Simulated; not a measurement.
# BiAgCs2Br6, PBE: a self-consistent calculation at fixed positions

Program: an electronic-structure code (development build), plane waves with its own PAW datasets. The cell is strained, with displaced atoms. It was generated, and needn't be a real material.

## Input

Lengths are in Å, energies in eV and positions fractional. Keys for the starting density, mixing and convergence are left out.

```yaml
crystal:
  lattice:
    - [0.018143, 5.571465, 5.530058]
    - [5.609482, -0.02355, 5.571751]
    - [5.602707, 5.606384, -0.016775]
  atoms:
    - { symbol: Bi, position: [0.942218, 0.055413, 0.953018] }
    - { symbol: Ag, position: [0.514399, 0.485586, 0.519144] }
    - { symbol: Cs, position: [0.327594, 0.241859, 0.251571] }
    - { symbol: Cs, position: [0.758161, 0.781316, 0.737921] }
    - { symbol: Br, position: [0.214595, 0.757566, 0.237341] }
    - { symbol: Br, position: [0.24522, 0.75356, 0.719203] }
    - { symbol: Br, position: [0.764681, 0.236251, 0.740713] }
    - { symbol: Br, position: [0.742204, 0.217911, 0.278139] }
    - { symbol: Br, position: [0.316198, 0.208661, 0.72995] }
    - { symbol: Br, position: [0.763968, 0.709917, 0.232012] }
kpoints:
  mp_grid: { grid: [3, 3, 3], shift: [0.0, 0.0, 0.5] }
magnetization:
  spin_polarized: false
scf:
  occupations: { method: fermi_dirac, width: 0.0333 }
  lower_state_search: "off"
hamiltonian:
  pseudopotentials: { kind: paw }
  xc: pbe
basis:
  ecutwfc: 420
```

## Result

- Free energy: -48035.6925 eV per cell, -4803.5693 eV per atom (its zero depends on the PAW datasets)
- Energy extrapolated to zero smearing: -48035.6925 eV per cell
- Valence electrons: 94
- k-points at the start of the run: 14
- Spin: not polarised

Electrons near each atom are the smooth valence density's integral over a sphere (radii in Å: Bi 1.40, Ag 1.40, Cs 1.40, Br 1.40). The spheres may overlap, only waves up to 11 Å⁻¹ are summed, and the values aren't ionic charges.

| Atom | Electrons |
|---|---|
| Bi 1 | 12.92 |
| Ag 2 | 17.99 |
| Cs 3 | 6.69 |
| Cs 4 | 6.69 |
| Br 5 | 6.06 |
| Br 6 | 6.09 |
| Br 7 | 6.48 |
| Br 8 | 6.10 |
| Br 9 | 6.09 |
| Br 10 | 6.07 |

Long-wave Fourier components of the smooth valence density, as its integral over the cell times exp(-iG·r), in electrons:

| h k l | d, Å | Re | Im |
|---|---|---|---|
| 0 1 0 | 6.478 | -1.44 | -5.44 |
| 0 0 1 | 6.467 | -7.69 | 5.38 |
| 1 1 1 | 6.441 | -4.65 | 4.90 |
| 1 0 0 | 6.413 | -8.30 | 6.99 |
| 1 0 1 | 5.601 | 24.9 | 4.22 |
| 0 1 1 | 5.597 | 26.3 | 3.31 |
| 1 1 0 | 5.559 | 27.6 | 6.69 |
| 0 1 -1 | 3.966 | 22.6 | -3.91 |
| 1 1 2 | 3.963 | 22.9 | -1.46 |
| 1 -1 0 | 3.955 | 21.1 | -1.97 |
| 1 2 1 | 3.953 | 25.4 | -7.84 |
| 1 0 -1 | 3.935 | 25.4 | 1.20 |
| 2 1 1 | 3.925 | 21.6 | -0.91 |
| 1 0 2 | 3.385 | -8.29 | 10.8 |

This state isn't known to be the ground state.
